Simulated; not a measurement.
# Tm2Cs2Se6Zn2, PBE: a self-consistent calculation at fixed positions

Program: an electronic-structure code (development build), plane waves with its own PAW datasets. The cell is strained, with displaced atoms. It was generated, and needn't be a real material.

## Input

Lengths are in Å, energies in eV and positions fractional. Keys for the starting density, mixing and convergence are left out.

```yaml
crystal:
  lattice:
    - [4.073268, 0.04855, -0.03848]
    - [1.94303, -7.924805, -0.099515]
    - [0.101432, -0.109752, -10.688502]
  atoms:
    - { symbol: Tm, position: [0.990384, 0.00046, 0.005585] }
    - { symbol: Tm, position: [0.993656, 0.005954, 0.513046] }
    - { symbol: Cs, position: [0.73453, 0.511655, 0.745279] }
    - { symbol: Cs, position: [0.253217, 0.478144, 0.258285] }
    - { symbol: Se, position: [0.367161, 0.223405, 0.930133] }
    - { symbol: Se, position: [0.61792, 0.767592, 0.449488] }
    - { symbol: Se, position: [0.606612, 0.787628, 0.05708] }
    - { symbol: Se, position: [0.414225, 0.23433, 0.556525] }
    - { symbol: Se, position: [0.068065, 0.880528, 0.751782] }
    - { symbol: Se, position: [0.961806, 0.106816, 0.258165] }
    - { symbol: Zn, position: [0.452014, 0.081001, 0.742048] }
    - { symbol: Zn, position: [0.524962, 0.924964, 0.252509] }
kpoints:
  mp_grid: { grid: [5, 3, 2], shift: [0.5, 0.0, 0.5] }
magnetization:
  spin_polarized: false
scf:
  occupations: { method: fermi_dirac }
  lower_state_search: "off"
hamiltonian:
  pseudopotentials: { kind: paw }
  xc: pbe
basis:
  ecutwfc: 420
```

## Result

- Free energy: -76631.6767 eV per cell, -6385.9731 eV per atom (its zero depends on the PAW datasets)
- Energy extrapolated to zero smearing: -76631.2429 eV per cell
- Valence electrons: 184
- k-points at the start of the run: 15
- Spin: not polarised

Electrons near each atom are the smooth valence density's integral over a sphere (radii in Å: Tm 1.40, Cs 1.40, Se 1.40, Zn 1.40). The spheres may overlap, only waves up to 11 Å⁻¹ are summed, and the values aren't ionic charges.

| Atom | Electrons |
|---|---|
| Tm 1 | 20.93 |
| Tm 2 | 20.91 |
| Cs 3 | 6.69 |
| Cs 4 | 6.69 |
| Se 5 | 15.12 |
| Se 6 | 15.05 |
| Se 7 | 15.15 |
| Se 8 | 15.16 |
| Se 9 | 15.11 |
| Se 10 | 15.14 |
| Zn 11 | 11.50 |
| Zn 12 | 11.42 |

Long-wave Fourier components of the smooth valence density, as its integral over the cell times exp(-iG·r), in electrons:

| h k l | d, Å | Re | Im |
|---|---|---|---|
| 0 0 1 | 10.685 | -2.71 | 2.76 |
| 0 1 0 | 7.946 | 79.8 | -1.01 |
| 0 1 1 | 6.441 | 12.7 | 1.36 |
| 0 1 -1 | 6.314 | -8.51 | 1.79 |
| 0 0 2 | 5.343 | 20.0 | -2.57 |
| 0 1 2 | 4.477 | 18.2 | -3.22 |
| 0 1 -2 | 4.392 | 13.7 | 5.26 |
| 0 2 0 | 3.973 | 11.0 | 0.95 |
| 1 0 0 | 3.967 | 1.94 | -1.28 |
| 1 1 0 | 3.922 | 2.82 | -0.36 |
| 0 2 1 | 3.749 | -0.41 | 0.40 |
| 1 0 1 | 3.736 | 17.3 | -3.66 |
| 1 1 1 | 3.710 | -19.5 | -0.54 |
| 1 0 -1 | 3.703 | -13.0 | -1.81 |

This state isn't known to be the ground state.
